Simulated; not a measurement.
# Pt4Hg2Se6, revPBE: a self-consistent calculation at fixed positions

Program: an electronic-structure code (development build), plane waves with its own PAW datasets. The cell is a known structure type with other elements put in, at an estimated volume, with no exact symmetry. It was generated, and needn't be a real material.

## Input

Lengths are in Å, energies in eV and positions fractional. Keys for the starting density, mixing and convergence are left out.

```yaml
crystal:
  lattice:
    - [7.24887296, -0.16335893, -0.00557944]
    - [-0.16335893, 7.18563533, 0.10172193]
    - [-0.00402135, 0.07331129, 5.18256531]
  atoms:
    - { symbol: Pt, position: [0.010128, 0.006211, 0.008611] }
    - { symbol: Pt, position: [0.479317, 0.998935, 0.968196] }
    - { symbol: Pt, position: [0.993583, 0.509742, 0.008688] }
    - { symbol: Pt, position: [0.517869, 0.516286, 0.010018] }
    - { symbol: Hg, position: [0.333319, 0.636752, 0.395072] }
    - { symbol: Hg, position: [0.691443, 0.347238, 0.620427] }
    - { symbol: Se, position: [0.831491, 0.194401, 0.245722] }
    - { symbol: Se, position: [0.815195, 0.656065, 0.234912] }
    - { symbol: Se, position: [0.361736, 0.199148, 0.24439] }
    - { symbol: Se, position: [0.17296, 0.809433, 0.787944] }
    - { symbol: Se, position: [0.658858, 0.836344, 0.729152] }
    - { symbol: Se, position: [0.18325, 0.346117, 0.708363] }
kpoints:
  mp_grid: { grid: [3, 3, 4], shift: [0.5, 0.0, 0.0] }
magnetization:
  spin_polarized: false
scf:
  occupations: { method: fermi_dirac, width: 0.0691 }
  lower_state_search: "off"
hamiltonian:
  pseudopotentials: { kind: paw }
  xc: revpbe
basis:
  ecutwfc: 420
```

## Result

- Free energy: -110614.8404 eV per cell, -9217.9034 eV per atom (its zero depends on the PAW datasets)
- Energy extrapolated to zero smearing: -110614.7875 eV per cell
- Valence electrons: 208
- k-points at the start of the run: 19
- Spin: not polarised

Electrons near each atom are the smooth valence density's integral over a sphere (radii in Å: Pt 1.40, Hg 1.40, Se 1.40). The spheres may overlap, only waves up to 11 Å⁻¹ are summed, and the values aren't ionic charges.

| Atom | Electrons |
|---|---|
| Pt 1 | 17.09 |
| Pt 2 | 17.18 |
| Pt 3 | 17.28 |
| Pt 4 | 16.82 |
| Hg 5 | 18.59 |
| Hg 6 | 18.59 |
| Se 7 | 15.15 |
| Se 8 | 15.42 |
| Se 9 | 15.06 |
| Se 10 | 15.20 |
| Se 11 | 15.15 |
| Se 12 | 14.92 |

Long-wave Fourier components of the smooth valence density, as the integral over the cell of the density times exp(-iG·r), in electrons:

| h k l | d, Å | Re | Im |
|---|---|---|---|
| 1 0 0 | 7.243 | -7.03 | 1.54 |
| 0 1 0 | 7.178 | -16.1 | -0.41 |
| 1 -1 0 | 5.218 | -4.79 | -1.07 |
| 0 0 1 | 5.181 | 34.2 | 0.76 |
| 1 1 0 | 4.987 | 6.01 | -3.24 |
| 0 1 1 | 4.258 | 6.07 | 12.7 |
| 1 0 -1 | 4.215 | 4.74 | 1.15 |
| 1 0 1 | 4.213 | 19.0 | -1.91 |
| 0 1 -1 | 4.146 | 25.8 | -0.31 |
| 1 -1 -1 | 3.716 | 12.7 | -5.61 |
| 1 -1 1 | 3.639 | -0.06 | -19.7 |
| 1 1 1 | 3.628 | -13.4 | -8.32 |
| 2 0 0 | 3.622 | -4.54 | 3.73 |
| 0 2 0 | 3.589 | 0.71 | -1.55 |

This state isn't known to be the ground state.
